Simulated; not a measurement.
# Bi4Yb6, r2SCAN +U: a self-consistent calculation at fixed positions

Program: an electronic-structure code (development build), plane waves with its own PAW datasets. The cell is a known structure type with other elements put in, at an estimated volume. It was generated, and needn't be a real material.

## Input

Lengths are in Å, energies in eV and positions fractional. Keys for the starting density, mixing and convergence are left out.

```yaml
crystal:
  lattice:
    - [3.378841, 5.852322, 0.0]
    - [-3.378841, 5.852322, 0.0]
    - [0.0, -3.901548, 5.956747]
  atoms:
    - { symbol: Bi, position: [0.35731, 0.35731, 0.07193] }
    - { symbol: Bi, position: [0.14269, 0.14269, 0.42807] }
    - { symbol: Bi, position: [0.64269, 0.64269, 0.92807] }
    - { symbol: Bi, position: [0.85731, 0.85731, 0.57193] }
    - { symbol: Yb, position: [0.548, 0.952, 0.75] }
    - { symbol: Yb, position: [0.25, 0.548, 0.75] }
    - { symbol: Yb, position: [0.952, 0.25, 0.75] }
    - { symbol: Yb, position: [0.452, 0.048, 0.25] }
    - { symbol: Yb, position: [0.75, 0.452, 0.25] }
    - { symbol: Yb, position: [0.048, 0.75, 0.25] }
kpoints:
  mp_grid: { grid: [3, 3, 3], shift: [0.0, 0.0, 0.0] }
magnetization:
  spin_polarized: false
scf:
  occupations: { method: cold, width: 0.1433 }
hamiltonian:
  pseudopotentials: { kind: paw }
  xc: r2scan
  hubbard:
    projectors: all-electron-ortho-atomic
    sites: [{ species: Yb, l: f, u_eff: 2.38 }]
basis:
  ecutwfc: 500
```

## Result

- Free energy: -132472.2461 eV per cell, -13247.2246 eV per atom (its zero depends on the PAW datasets)
- Energy extrapolated to zero smearing: -132472.2461 eV per cell
- Valence electrons: 204
- k-points at the start of the run: 6
- Spin: not polarised

Electrons near each atom are the smooth valence density's integral over a sphere (radii in Å: Bi 1.40, Yb 1.40). The spheres may overlap, only waves up to 11 Å⁻¹ are summed, and the values aren't ionic charges.

| Atom | Electrons |
|---|---|
| Bi 1 | 13.63 |
| Bi 2 | 13.63 |
| Bi 3 | 13.63 |
| Bi 4 | 13.63 |
| Yb 5 | 22.54 |
| Yb 6 | 22.54 |
| Yb 7 | 22.54 |
| Yb 8 | 22.54 |
| Yb 9 | 22.54 |
| Yb 10 | 22.54 |

Eigenvalues of the Hubbard occupation matrices (for one spin):

- Yb 5 4f: 0.98 0.99 0.99 0.99 0.99 0.99 0.99
- Yb 6 4f: 0.98 0.99 0.99 0.99 0.99 0.99 0.99
- Yb 7 4f: 0.98 0.99 0.99 0.99 0.99 0.99 0.99
- Yb 8 4f: 0.98 0.99 0.99 0.99 0.99 0.99 0.99
- Yb 9 4f: 0.98 0.99 0.99 0.99 0.99 0.99 0.99
- Yb 10 4f: 0.98 0.99 0.99 0.99 0.99 0.99 0.99

Long-wave Fourier components of the smooth valence density, as its integral over the cell times exp(-iG·r), in electrons:

| h k l | d, Å | Re | Im |
|---|---|---|---|
| 0 1 -1 | 4.896 | -26.9 | 0.00 |
| 1 0 -1 | 4.896 | -26.9 | 0.00 |
| 1 1 0 | 4.896 | -26.9 | 0.00 |
| 0 1 1 | 3.551 | -19.6 | 0.00 |
| 1 0 1 | 3.551 | -19.6 | 0.00 |
| 1 1 -2 | 3.551 | -19.6 | 0.00 |
| 1 2 -1 | 3.379 | -13.9 | 0.00 |
| 1 -1 0 | 3.379 | -13.9 | 0.00 |
| 2 1 -1 | 3.379 | -13.9 | 0.00 |
| 0 0 2 | 2.978 | -79.3 | 0.00 |
| 1 2 0 | 2.939 | -80.9 | 0.00 |
| 1 2 -2 | 2.939 | 80.9 | 0.00 |
| 1 -1 1 | 2.939 | -80.9 | 0.00 |
| 1 -1 -1 | 2.939 | 80.9 | 0.00 |

This state isn't known to be the ground state.
